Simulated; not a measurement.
# Cs2Cu4Br6, LDA with spin-orbit coupling: a self-consistent calculation at fixed positions

Program: an electronic-structure code (development build), plane waves with its own PAW datasets. The cell is strained, with displaced atoms. It was generated, and needn't be a real material.

## Input

Lengths are in Å, energies in eV and positions fractional. Keys for the starting density, mixing and convergence are left out.

```yaml
crystal:
  lattice:
    - [4.900352, 6.446921, 0.085759]
    - [5.108739, -6.613512, 0.024995]
    - [-0.065223, -0.028607, -5.901437]
  atoms:
    - { symbol: Cs, position: [0.687032, 0.316985, 0.74767] }
    - { symbol: Cs, position: [0.315178, 0.680604, 0.249364] }
    - { symbol: Cu, position: [0.844342, 0.843587, 0.0131] }
    - { symbol: Cu, position: [0.15074, 0.156142, 0.488787] }
    - { symbol: Cu, position: [0.151235, 0.151436, 0.000728] }
    - { symbol: Cu, position: [0.852141, 0.845949, 0.493002] }
    - { symbol: Br, position: [0.112673, 0.881354, 0.76543] }
    - { symbol: Br, position: [0.88194, 0.113079, 0.256233] }
    - { symbol: Br, position: [0.601706, 0.83304, 0.753735] }
    - { symbol: Br, position: [0.404645, 0.169651, 0.253073] }
    - { symbol: Br, position: [0.828876, 0.596928, 0.252837] }
    - { symbol: Br, position: [0.170285, 0.406964, 0.743536] }
kpoints:
  mp_grid: { grid: [3, 3, 3], shift: [0.0, 0.0, 0.5] }
magnetization:
  noncollinear: true
  spin_orbit: true
scf:
  occupations: { method: fermi_dirac }
hamiltonian:
  pseudopotentials: { kind: paw_fr }
  xc: lda
basis:
  ecutwfc: 420
```

## Result

- Free energy: -53415.6176 eV per cell, -4451.3015 eV per atom (its zero depends on the PAW datasets)
- Energy extrapolated to zero smearing: -53415.6174 eV per cell
- Valence electrons: 136
- k-points at the start of the run: 14
- Spin: spinor wavefunctions, with every site's spin moment under 0.01 μB

Electrons near each atom are the smooth valence density's integral over a sphere (radii in Å: Cs 1.40, Cu 1.40, Br 1.40). The spheres may overlap, only waves up to 11 Å⁻¹ are summed, and the values aren't ionic charges.

| Atom | Electrons |
|---|---|
| Cs 1 | 6.65 |
| Cs 2 | 6.65 |
| Cu 3 | 18.40 |
| Cu 4 | 18.34 |
| Cu 5 | 18.32 |
| Cu 6 | 18.36 |
| Br 7 | 6.09 |
| Br 8 | 6.12 |
| Br 9 | 6.09 |
| Br 10 | 6.09 |
| Br 11 | 6.10 |
| Br 12 | 6.07 |

Long-wave Fourier components of the smooth valence density, as its integral over the cell times exp(-iG·r), in electrons:

| h k l | d, Å | Re | Im |
|---|---|---|---|
| 0 1 0 | 8.069 | 39.9 | 0.40 |
| 1 0 0 | 7.818 | 41.4 | 0.50 |
| 1 -1 0 | 6.527 | 65.7 | -0.01 |
| 0 0 1 | 5.900 | -0.05 | -3.53 |
| 1 1 0 | 5.002 | -20.3 | 0.54 |
| 0 1 -1 | 4.790 | -0.47 | 3.10 |
| 1 0 -1 | 4.763 | -0.65 | 1.72 |
| 0 1 1 | 4.736 | 1.83 | -0.78 |
| 1 0 1 | 4.657 | -0.56 | -1.59 |
| 1 -1 -1 | 4.399 | 1.97 | 3.06 |
| 1 -1 1 | 4.355 | -1.81 | -3.93 |
| 1 -2 0 | 4.039 | 41.9 | -0.55 |
| 0 2 0 | 4.034 | -29.9 | -0.24 |
| 2 -1 0 | 3.943 | 44.4 | 0.04 |

This state isn't known to be the ground state.
